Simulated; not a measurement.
# Cs2Cd2Br6Cl, PBE: a self-consistent calculation at fixed positions

Program: an electronic-structure code (development build), plane waves with its own PAW datasets. The cell is a crystal's, with a point defect. It was generated, and needn't be a real material.

## Input

Lengths are in Å, energies in eV and positions fractional. Keys for the starting density, mixing and convergence are left out.

```yaml
crystal:
  lattice:
    - [4.133998, 7.083396, -0.102665]
    - [-4.055366, 7.037997, -0.078807]
    - [-0.020814, -0.091404, 7.030655]
  atoms:
    - { symbol: Cs, position: [0.333993, 0.332924, 0.633169] }
    - { symbol: Cs, position: [0.677176, 0.657757, 0.134795] }
    - { symbol: Cd, position: [0.987056, 0.006256, 0.374984] }
    - { symbol: Cd, position: [0.001058, 0.996185, 0.858531] }
    - { symbol: Br, position: [0.332287, 0.831764, 0.629151] }
    - { symbol: Br, position: [0.167345, 0.163372, 0.145614] }
    - { symbol: Br, position: [0.824734, 0.328368, 0.626735] }
    - { symbol: Br, position: [0.674909, 0.167801, 0.133132] }
    - { symbol: Br, position: [0.83098, 0.839748, 0.633038] }
    - { symbol: Br, position: [0.152401, 0.669689, 0.134792] }
    - { symbol: Cl, position: [0.668467, 0.709345, 0.605643] }
kpoints:
  mp_grid: { grid: [3, 3, 3], shift: [0.0, 0.5, 0.0] }
magnetization:
  spin_polarized: false
scf:
  occupations: { method: fermi_dirac }
  lower_state_search: "off"
hamiltonian:
  pseudopotentials: { kind: paw }
  xc: pbe
total_charge: 1
basis:
  ecutwfc: 420
```

## Result

- Free energy: -45642.1609 eV per cell, -4149.2874 eV per atom (its zero depends on the PAW datasets)
- Energy extrapolated to zero smearing: -45642.1536 eV per cell
- Valence electrons: 106
- k-points at the start of the run: 14
- Spin: not polarised

Electrons near each atom are the smooth valence density's integral over a sphere (radii in Å: Cs 1.40, Cd 1.40, Br 1.40, Cl 1.28). The spheres may overlap, only waves up to 11 Å⁻¹ are summed, and the values aren't ionic charges.

| Atom | Electrons |
|---|---|
| Cs 1 | 6.65 |
| Cs 2 | 6.66 |
| Cd 3 | 18.48 |
| Cd 4 | 18.45 |
| Br 5 | 6.03 |
| Br 6 | 5.99 |
| Br 7 | 6.00 |
| Br 8 | 6.00 |
| Br 9 | 6.25 |
| Br 10 | 5.98 |
| Cl 11 | 6.35 |

Long-wave Fourier components of the smooth valence density, as its integral over the cell times exp(-iG·r), in electrons:

| h k l | d, Å | Re | Im |
|---|---|---|---|
| 1 0 0 | 7.117 | 33.2 | 7.35 |
| 1 1 0 | 7.059 | 31.8 | -2.80 |
| 0 1 0 | 7.050 | 34.0 | 5.09 |
| 0 0 1 | 7.029 | -6.64 | 3.99 |
| 1 0 -1 | 5.047 | 2.34 | -1.92 |
| 1 1 -1 | 5.046 | 0.16 | 2.88 |
| 0 1 -1 | 4.998 | 2.66 | -2.72 |
| 0 1 1 | 4.958 | -3.76 | -1.73 |
| 1 0 1 | 4.957 | 0.64 | -4.98 |
| 1 1 1 | 4.918 | 2.45 | 1.51 |
| 2 1 0 | 4.100 | 36.6 | 2.04 |
| 1 -1 0 | 4.094 | 36.5 | 1.76 |
| 1 2 0 | 4.061 | 36.1 | -2.33 |
| 2 1 -1 | 3.581 | -6.32 | -3.86 |

This state isn't known to be the ground state.
